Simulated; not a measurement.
# GaTiFe2, PBE: a self-consistent calculation at fixed positions

Program: an electronic-structure code (development build), plane waves with its own PAW datasets. The cell is strained, with displaced atoms. It was generated, and needn't be a real material.

## Input

Lengths are in Å, energies in eV and positions fractional. Keys for the starting density, mixing and convergence are left out.

```yaml
crystal:
  lattice:
    - [0.021978, 2.999914, 2.941598]
    - [2.860646, -0.000622, 2.964198]
    - [2.911885, 3.073752, -0.051861]
  atoms:
    - { symbol: Ga, position: [0.993799, 0.979256, 0.027688] }
    - { symbol: Ti, position: [0.504616, 0.498461, 0.517377] }
    - { symbol: Fe, position: [0.249057, 0.244652, 0.273318] }
    - { symbol: Fe, position: [0.724691, 0.776082, 0.747359] }
kpoints:
  mp_grid: { grid: [5, 5, 5], shift: [0.5, 0.5, 0.0] }
magnetization:
  spin_polarized: false
scf:
  occupations: { method: fermi_dirac }
  lower_state_search: "off"
hamiltonian:
  pseudopotentials: { kind: paw }
  xc: pbe
basis:
  ecutwfc: 420
```

## Result

- Free energy: -15244.8988 eV per cell, -3811.2247 eV per atom (its zero depends on the PAW datasets)
- Energy extrapolated to zero smearing: -15244.8230 eV per cell
- Valence electrons: 57
- k-points at the start of the run: 63
- Spin: not polarised

Electrons near each atom are the smooth valence density's integral over a sphere (radii in Å: Ga 1.40, Ti 1.40, Fe 1.40). The spheres may overlap, only waves up to 11 Å⁻¹ are summed, and the values aren't ionic charges.

| Atom | Electrons |
|---|---|
| Ga 1 | 12.48 |
| Ti 2 | 11.21 |
| Fe 3 | 15.94 |
| Fe 4 | 15.94 |

Long-wave Fourier components of the smooth valence density, as the integral over the cell of the density times exp(-iG·r), in electrons:

| h k l | d, Å | Re | Im |
|---|---|---|---|
| 0 0 1 | 3.487 | -0.47 | -0.68 |
| 1 1 1 | 3.408 | 3.22 | 0.92 |
| 0 1 0 | 3.406 | 4.04 | 1.03 |
| 1 0 0 | 3.375 | -0.19 | 0.46 |
| 1 0 1 | 3.036 | -6.44 | -2.68 |
| 1 1 0 | 2.978 | -6.65 | 1.00 |
| 0 1 1 | 2.874 | -6.27 | 1.82 |
| 0 1 -1 | 2.152 | 29.8 | 2.80 |
| 1 1 2 | 2.113 | 29.4 | -4.45 |
| 2 1 1 | 2.100 | 29.5 | 0.06 |
| 1 0 -1 | 2.078 | 29.1 | 4.46 |
| 1 -1 0 | 2.062 | 28.8 | 1.66 |
| 1 2 1 | 2.058 | 29.0 | -1.63 |
| 1 0 2 | 1.845 | 5.67 | -1.08 |

This state isn't known to be the ground state. Spin polarisation was switched off, and a magnetic state may lie much lower.
